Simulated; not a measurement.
# Cs2Mn2P2F2, PBE: a self-consistent calculation at fixed positions

Program: an electronic-structure code (development build), plane waves with its own PAW datasets. The cell is a known structure type with other elements put in, then strained and with its atoms displaced. It was generated, and needn't be a real material.

## Input

Lengths are in Å, energies in eV and positions fractional. Keys for the starting density, mixing and convergence are left out.

```yaml
crystal:
  lattice:
    - [4.53558, 0.023119, 0.016255]
    - [0.023119, 4.457098, -0.050485]
    - [0.036965, -0.114806, 10.151916]
  atoms:
    - { symbol: Cs, position: [0.260754, 0.197052, 0.344993] }
    - { symbol: Cs, position: [0.772487, 0.777274, 0.679095] }
    - { symbol: Mn, position: [0.221593, 0.724578, 0.978972] }
    - { symbol: Mn, position: [0.775978, 0.22969, 0.017413] }
    - { symbol: P, position: [0.739258, 0.795023, 0.177559] }
    - { symbol: P, position: [0.30287, 0.174461, 0.85679] }
    - { symbol: F, position: [0.238813, 0.786863, 0.490105] }
    - { symbol: F, position: [0.735362, 0.285638, 0.507571] }
kpoints:
  mp_grid: { grid: [4, 4, 2], shift: [0.0, 0.0, 0.5] }
magnetization:
  spin_polarized: false
scf:
  occupations: { method: fermi_dirac }
  lower_state_search: "off"
hamiltonian:
  pseudopotentials: { kind: paw }
  xc: pbe
basis:
  ecutwfc: 420
```

## Result

- Free energy: -22263.8555 eV per cell, -2782.9819 eV per atom (its zero depends on the PAW datasets)
- Energy extrapolated to zero smearing: -22263.5993 eV per cell
- Valence electrons: 72
- k-points at the start of the run: 16
- Spin: not polarised

Electrons near each atom are the smooth valence density's integral over a sphere (radii in Å: Cs 1.40, Mn 1.40, P 1.39, F 0.96). The spheres may overlap, only waves up to 11 Å⁻¹ are summed, and the values aren't ionic charges.

| Atom | Electrons |
|---|---|
| Cs 1 | 6.73 |
| Cs 2 | 6.70 |
| Mn 3 | 13.94 |
| Mn 4 | 13.90 |
| P 5 | 3.99 |
| P 6 | 4.20 |
| F 7 | 6.66 |
| F 8 | 6.63 |

Long-wave Fourier components of the smooth valence density, as its integral over the cell times exp(-iG·r), in electrons:

| h k l | d, Å | Re | Im |
|---|---|---|---|
| 0 0 1 | 10.150 | 11.5 | 0.28 |
| 0 0 2 | 5.075 | 29.5 | 2.33 |
| 1 0 0 | 4.535 | 3.25 | 0.11 |
| 0 1 0 | 4.456 | 4.61 | 0.30 |
| 1 0 1 | 4.152 | 1.82 | 0.62 |
| 1 0 -1 | 4.129 | 5.05 | -0.06 |
| 0 1 -1 | 4.115 | 5.58 | 0.89 |
| 0 1 1 | 4.046 | -6.25 | -0.70 |
| 1 0 2 | 3.394 | 20.1 | -2.60 |
| 0 1 -2 | 3.387 | -4.86 | -2.62 |
| 0 0 3 | 3.383 | 12.2 | 0.18 |
| 1 0 -2 | 3.369 | -12.9 | -0.60 |
| 0 1 2 | 3.311 | 1.27 | -1.32 |
| 1 1 0 | 3.195 | 21.8 | 1.81 |

This state isn't known to be the ground state.
